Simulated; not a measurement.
# PrIr2Sn2, r2SCAN: a self-consistent calculation at fixed positions

Program: an electronic-structure code (development build), plane waves with its own PAW datasets. The cell is a known structure type with other elements put in, then strained and with its atoms displaced. It was generated, and needn't be a real material.

## Input

Lengths are in Å, energies in eV and positions fractional. Keys for the starting density, mixing and convergence are left out.

```yaml
crystal:
  lattice:
    - [-0.011103, 4.540362, -0.012509]
    - [4.538512, -0.011103, 0.00196]
    - [2.261453, 2.279001, -5.262825]
  atoms:
    - { symbol: Pr, position: [0.989586, 0.003155, 0.00515] }
    - { symbol: Ir, position: [0.75452, 0.236511, 0.488397] }
    - { symbol: Ir, position: [0.252598, 0.76121, 0.497975] }
    - { symbol: Sn, position: [0.367761, 0.375167, 0.248155] }
    - { symbol: Sn, position: [0.611537, 0.629073, 0.764339] }
kpoints:
  mp_grid: { grid: [4, 4, 4], shift: [0.0, 0.5, 0.0] }
magnetization:
  spin_polarized: false
scf:
  occupations: { method: fermi_dirac, width: 0.0274 }
  lower_state_search: standard
hamiltonian:
  pseudopotentials: { kind: paw }
  xc: r2scan
basis:
  ecutwfc: 500
```

## Result

- Free energy: -42923.9669 eV per cell, -8584.7934 eV per atom (its zero depends on the PAW datasets)
- Energy extrapolated to zero smearing: -42923.9465 eV per cell
- Valence electrons: 75
- k-points at the start of the run: 32
- Spin: not polarised

Electrons near each atom are the smooth valence density's integral over a sphere (radii in Å: Pr 1.40, Ir 1.40, Sn 1.40). The spheres may overlap, only waves up to 11 Å⁻¹ are summed, and the values aren't ionic charges.

| Atom | Electrons |
|---|---|
| Pr 1 | 10.31 |
| Ir 2 | 15.98 |
| Ir 3 | 15.97 |
| Sn 4 | 12.70 |
| Sn 5 | 12.61 |

Long-wave Fourier components of the smooth valence density, as its integral over the cell times exp(-iG·r), in electrons:

| h k l | d, Å | Re | Im |
|---|---|---|---|
| 0 0 1 | 5.258 | -17.7 | -1.58 |
| 1 0 1 | 4.177 | -6.33 | -0.11 |
| 0 1 0 | 4.168 | -4.33 | 0.05 |
| 0 1 1 | 4.166 | -10.1 | 0.24 |
| 1 0 0 | 4.160 | -6.61 | -0.43 |
| 1 -1 0 | 3.218 | 1.95 | 2.52 |
| 1 1 1 | 3.202 | 2.04 | -0.29 |
| 1 0 2 | 2.782 | 13.8 | -0.20 |
| 0 1 -1 | 2.775 | 14.3 | 0.37 |
| 0 1 2 | 2.773 | 16.8 | -1.05 |
| 1 0 -1 | 2.767 | 14.1 | 1.56 |
| 1 -1 1 | 2.750 | 23.3 | 0.50 |
| 1 -1 -1 | 2.739 | 23.9 | -0.60 |
| 1 1 2 | 2.739 | 24.1 | 1.13 |

This state isn't known to be the ground state.
